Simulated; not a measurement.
# As10P2, PBE: a self-consistent calculation at fixed positions

Program: an electronic-structure code (development build), plane waves with its own PAW datasets. The cell is a known structure type with other elements put in, at an estimated volume. It was generated, and needn't be a real material.

## Input

Lengths are in Å, energies in eV and positions fractional. Keys for the starting density, mixing and convergence are left out.

```yaml
crystal:
  lattice:
    - [3.424155, 5.930807, 0.0]
    - [-3.424155, 5.930807, 0.0]
    - [0.0, 0.0, 7.611342]
  atoms:
    - { symbol: As, position: [0.3333, 0.3334, 0.9853] }
    - { symbol: As, position: [0.6666, 0.6667, 0.4853] }
    - { symbol: As, position: [0.3333, 0.3334, 0.5147] }
    - { symbol: As, position: [0.6667, 0.6667, 0.0147] }
    - { symbol: As, position: [0.1681, 0.1681, 0.25] }
    - { symbol: As, position: [0.8319, 0.3362, 0.75] }
    - { symbol: As, position: [0.6638, 0.1681, 0.25] }
    - { symbol: As, position: [0.8319, 0.8319, 0.75] }
    - { symbol: As, position: [0.1681, 0.6638, 0.25] }
    - { symbol: As, position: [0.3362, 0.8319, 0.75] }
    - { symbol: P, position: [0.3333, 0.3334, 0.25] }
    - { symbol: P, position: [0.6666, 0.6667, 0.75] }
kpoints:
  mp_grid: { grid: [3, 3, 3], shift: [0.0, 0.0, 0.5] }
magnetization:
  spin_polarized: false
scf:
  occupations: { method: fermi_dirac }
  lower_state_search: "off"
hamiltonian:
  pseudopotentials: { kind: paw }
  xc: pbe
basis:
  ecutwfc: 420
```

## Result

- Free energy: -50052.1436 eV per cell, -4171.0120 eV per atom (its zero depends on the PAW datasets)
- Energy extrapolated to zero smearing: -50051.9521 eV per cell
- Valence electrons: 160
- k-points at the start of the run: 14
- Spin: not polarised

Electrons near each atom are the smooth valence density's integral over a sphere (radii in Å: As 1.40, P 1.39). The spheres may overlap, only waves up to 11 Å⁻¹ are summed, and the values aren't ionic charges.

| Atom | Electrons |
|---|---|
| As 1 | 14.10 |
| As 2 | 14.10 |
| As 3 | 14.10 |
| As 4 | 14.10 |
| As 5 | 14.21 |
| As 6 | 14.21 |
| As 7 | 14.21 |
| As 8 | 14.21 |
| As 9 | 14.21 |
| As 10 | 14.21 |
| P 11 | 7.35 |
| P 12 | 7.35 |

Long-wave Fourier components of the smooth valence density, as its integral over the cell times exp(-iG·r), in electrons:

| h k l | d, Å | Re | Im |
|---|---|---|---|
| 0 1 0 | 5.931 | -17.9 | 0.01 |
| 1 0 0 | 5.931 | -17.9 | -0.01 |
| 1 1 0 | 5.931 | -17.9 | 0.00 |
| 0 1 1 | 4.678 | -23.7 | 0.00 |
| 0 1 -1 | 4.678 | 23.7 | 0.00 |
| 1 0 1 | 4.678 | -23.7 | 0.00 |
| 1 0 -1 | 4.678 | 23.7 | 0.01 |
| 1 1 1 | 4.678 | 23.7 | 0.00 |
| 1 1 -1 | 4.678 | -23.7 | 0.00 |
| 0 0 2 | 3.806 | -29.3 | 0.00 |
| 1 -1 0 | 3.424 | 26.2 | 0.02 |
| 1 2 0 | 3.424 | 26.2 | -0.02 |
| 2 1 0 | 3.424 | 26.2 | 0.00 |
| 0 1 2 | 3.203 | -28.0 | 0.01 |

This state isn't known to be the ground state.
